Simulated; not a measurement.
# Nb2P2S2, HSE06: a self-consistent calculation at fixed positions

Program: an electronic-structure code (development build), plane waves with its own PAW datasets. The cell is strained, with displaced atoms. It was generated, and needn't be a real material.

## Input

Lengths are in Å, energies in eV and positions fractional. Keys for the starting density, mixing and convergence are left out.

```yaml
crystal:
  lattice:
    - [-0.057588, -0.019846, 4.701962]
    - [3.42492, 0.030756, -0.041902]
    - [1.794393, 5.886822, -2.396881]
  atoms:
    - { symbol: Nb, position: [0.622776, 0.880104, 0.253248], spin: 1.0 }
    - { symbol: Nb, position: [0.404966, 0.137279, 0.759079], spin: 1.0 }
    - { symbol: P, position: [0.245914, 0.488939, 0.003484] }
    - { symbol: P, position: [0.794752, 0.45453, 0.984622] }
    - { symbol: S, position: [0.18648, 0.803032, 0.420384] }
    - { symbol: S, position: [0.775894, 0.20468, 0.561699] }
kpoints:
  mp_grid: { grid: [3, 3, 2], shift: [0, 0, 0] }
magnetization:
  spin_polarized: true
scf:
  occupations: { method: fermi_dirac, width: 0.0999 }
hamiltonian:
  pseudopotentials: { kind: paw }
  xc: hse06
basis:
  ecutwfc: 420
```

## Result

The hybrid ran on the mesh above. Its free energy and density were then corrected to a 4×6×3 mesh, by adding the change that a PBE run showed between the two meshes.

- Free energy: -12430.8834 eV per cell, -2071.8139 eV per atom (its zero depends on the PAW datasets)
- Valence electrons: 48
- k-points at the start of the run: 10
- Spin: collinear
- Total spin moment of the cell: about 0.3 μB

Electrons near each atom are the smooth valence density's integral over a sphere (radii in Å: Nb 1.40, P 1.39, S 1.32). The spheres may overlap, only waves up to 11 Å⁻¹ are summed, and the values aren't ionic charges. The spin moments are the program's own, from other spheres that don't overlap.

| Atom | Electrons | Spin moment, μB |
|---|---|---|
| Nb 1 | 11.51 | 0.08 |
| Nb 2 | 11.48 | 0.07 |
| P 3 | 5.08 | 0.00 |
| P 4 | 5.06 | 0.00 |
| S 5 | 5.51 | 0.01 |
| S 6 | 5.56 | 0.01 |

Long-wave Fourier components of the smooth valence density, as its integral over the cell times exp(-iG·r), in electrons:

| h k l | d, Å | Re | Im |
|---|---|---|---|
| 0 0 1 | 5.861 | -0.69 | -0.23 |
| 1 0 -1 | 4.375 | -9.41 | 0.47 |
| 1 0 0 | 4.351 | -11.2 | 1.42 |
| 0 1 1 | 3.302 | 7.64 | -1.91 |
| 0 1 0 | 3.271 | 7.92 | -1.40 |
| 1 0 -2 | 3.017 | 7.97 | -0.31 |
| 1 0 1 | 2.993 | 4.91 | -1.66 |
| 0 0 2 | 2.930 | -6.44 | 1.68 |
| 1 -1 -1 | 2.800 | -8.77 | 0.63 |
| 1 1 0 | 2.736 | -7.56 | 2.19 |
| 0 1 2 | 2.598 | -11.7 | 0.21 |
| 0 1 -1 | 2.552 | -12.5 | 0.00 |
| 1 -1 -2 | 2.546 | -3.91 | 0.19 |
| 1 -1 0 | 2.508 | -4.42 | -0.26 |

This state isn't known to be the ground state.
